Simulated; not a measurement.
# Co2O2, PBE +U: a self-consistent calculation at fixed positions

Program: an electronic-structure code (development build), plane waves with its own PAW datasets. The cell is a known structure type with other elements put in, at an estimated volume. It was generated, and needn't be a real material.

## Input

Lengths are in Å, energies in eV and positions fractional. Keys for the starting density, mixing and convergence are left out.

```yaml
crystal:
  lattice:
    - [4.3634144, 2.1817072, 2.1817072]
    - [2.1817072, 4.3634144, 2.1817072]
    - [2.1817072, 2.1817072, 4.3634144]
  atoms:
    - { symbol: Co, position: [0.0, 0.0, 0.0], spin: 3.0 }
    - { symbol: Co, position: [0.5, 0.5, 0.5], spin: -3.0 }
    - { symbol: O, position: [0.25, 0.25, 0.25] }
    - { symbol: O, position: [0.75, 0.75, 0.75] }
kpoints:
  mp_grid: { grid: [7, 7, 7], shift: [0.0, 0.0, 0.0] }
magnetization:
  spin_polarized: true
scf:
  occupations: { method: fermi_dirac }
hamiltonian:
  pseudopotentials: { kind: paw }
  xc: pbe
  hubbard:
    projectors: all-electron-ortho-atomic
    sites: [{ species: Co, l: d, u_eff: 6.43 }]
basis:
  ecutwfc: 420
```

## Result

- Free energy: -11382.1271 eV per cell, -2845.5318 eV per atom (its zero depends on the PAW datasets)
- Energy extrapolated to zero smearing: -11382.1271 eV per cell
- Valence electrons: 46
- k-points at the start of the run: 44
- Spin: collinear
- Total spin moment of the cell: about 0.0 μB

Electrons near each atom are the smooth valence density's integral over a sphere (radii in Å: Co 1.39, O 0.95). The spheres may overlap, only waves up to 11 Å⁻¹ are summed, and the values aren't ionic charges. The spin moments are the program's own, from other spheres that don't overlap.

| Atom | Electrons | Spin moment, μB |
|---|---|---|
| Co 1 | 16.19 | 2.65 |
| Co 2 | 16.19 | -2.65 |
| O 3 | 5.75 | 0.00 |
| O 4 | 5.75 | 0.00 |

Long-wave Fourier components of the smooth valence density, as its integral over the cell times exp(-iG·r), in electrons:

| h k l | d, Å | Re | Im |
|---|---|---|---|
| 0 1 1 | 2.519 | 14.7 | 0.00 |
| 1 0 1 | 2.519 | 14.7 | 0.00 |
| 1 1 0 | 2.519 | 14.7 | 0.00 |
| 2 2 2 | 2.519 | 14.8 | 0.00 |
| 2 1 1 | 2.182 | 27.2 | 0.00 |
| 1 1 2 | 2.182 | 27.2 | 0.00 |
| 1 2 1 | 2.182 | 27.2 | 0.00 |
| 0 1 -1 | 1.543 | 18.4 | 0.00 |
| 1 0 -1 | 1.543 | 18.4 | 0.00 |
| 1 -1 0 | 1.543 | 18.4 | 0.00 |
| 2 3 3 | 1.543 | 18.8 | 0.00 |
| 3 2 3 | 1.543 | 18.8 | 0.00 |
| 3 3 2 | 1.543 | 18.8 | 0.00 |
| 0 0 2 | 1.316 | 9.18 | 0.00 |

This state isn't known to be the ground state.
